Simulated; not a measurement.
# Cs2Zr2Ag2S6, PBE: a self-consistent calculation at fixed positions

Program: an electronic-structure code (development build), plane waves with its own PAW datasets. The cell is a known structure type with other elements put in, then strained and with its atoms displaced. It was generated, and needn't be a real material.

## Input

Lengths are in Å, energies in eV and positions fractional. Keys for the starting density, mixing and convergence are left out.

```yaml
crystal:
  lattice:
    - [3.73343, -0.027015, -0.091438]
    - [1.916856, -7.691021, 0.069479]
    - [0.23502, 0.15953, -10.061672]
  atoms:
    - { symbol: Cs, position: [0.740521, 0.517011, 0.747099] }
    - { symbol: Cs, position: [0.295148, 0.463835, 0.245362] }
    - { symbol: Zr, position: [0.000146, 0.993379, 0.004452] }
    - { symbol: Zr, position: [0.963044, 0.996359, 0.515368] }
    - { symbol: Ag, position: [0.484613, 0.070837, 0.757132] }
    - { symbol: Ag, position: [0.525149, 0.909157, 0.257566] }
    - { symbol: S, position: [0.046766, 0.86778, 0.747892] }
    - { symbol: S, position: [0.926557, 0.108642, 0.257998] }
    - { symbol: S, position: [0.366923, 0.240133, 0.960075] }
    - { symbol: S, position: [0.654505, 0.778574, 0.462424] }
    - { symbol: S, position: [0.592748, 0.759648, 0.058013] }
    - { symbol: S, position: [0.431945, 0.246138, 0.536148] }
kpoints:
  mp_grid: { grid: [5, 3, 2], shift: [0.5, 0.5, 0.5] }
magnetization:
  spin_polarized: false
scf:
  occupations: { method: fermi_dirac }
  lower_state_search: "off"
hamiltonian:
  pseudopotentials: { kind: paw }
  xc: pbe
basis:
  ecutwfc: 420
```

## Result

- Free energy: -40315.3942 eV per cell, -3359.6162 eV per atom (its zero depends on the PAW datasets)
- Energy extrapolated to zero smearing: -40315.3916 eV per cell
- Valence electrons: 116
- k-points at the start of the run: 15
- Spin: not polarised

Electrons near each atom are the smooth valence density's integral over a sphere (radii in Å: Cs 1.40, Zr 1.40, Ag 1.40, S 1.32). The spheres may overlap, only waves up to 11 Å⁻¹ are summed, and the values aren't ionic charges.

| Atom | Electrons |
|---|---|
| Cs 1 | 6.71 |
| Cs 2 | 6.71 |
| Zr 3 | 9.83 |
| Zr 4 | 10.08 |
| Ag 5 | 18.35 |
| Ag 6 | 18.48 |
| S 7 | 5.52 |
| S 8 | 5.49 |
| S 9 | 5.38 |
| S 10 | 5.52 |
| S 11 | 5.46 |
| S 12 | 5.36 |

Long-wave Fourier components of the smooth valence density, as its integral over the cell times exp(-iG·r), in electrons:

| h k l | d, Å | Re | Im |
|---|---|---|---|
| 0 0 1 | 10.049 | -0.53 | 0.09 |
| 0 1 0 | 7.674 | 46.7 | 2.20 |
| 0 1 -1 | 6.194 | -13.5 | -1.44 |
| 0 1 1 | 6.009 | 12.0 | 0.22 |
| 0 0 2 | 5.025 | -19.8 | -0.25 |
| 0 1 -2 | 4.266 | -6.75 | -3.01 |
| 0 1 2 | 4.145 | -4.60 | -0.21 |
| 0 2 0 | 3.837 | 24.1 | 5.05 |
| 1 1 0 | 3.637 | -15.6 | 3.41 |
| 0 2 -1 | 3.623 | -20.1 | -4.90 |
| 1 0 0 | 3.612 | -19.5 | 4.02 |
| 0 2 1 | 3.548 | 20.0 | 1.44 |
| 1 1 1 | 3.464 | -7.51 | -3.17 |
| 1 0 1 | 3.459 | 0.39 | -2.49 |

This state isn't known to be the ground state.
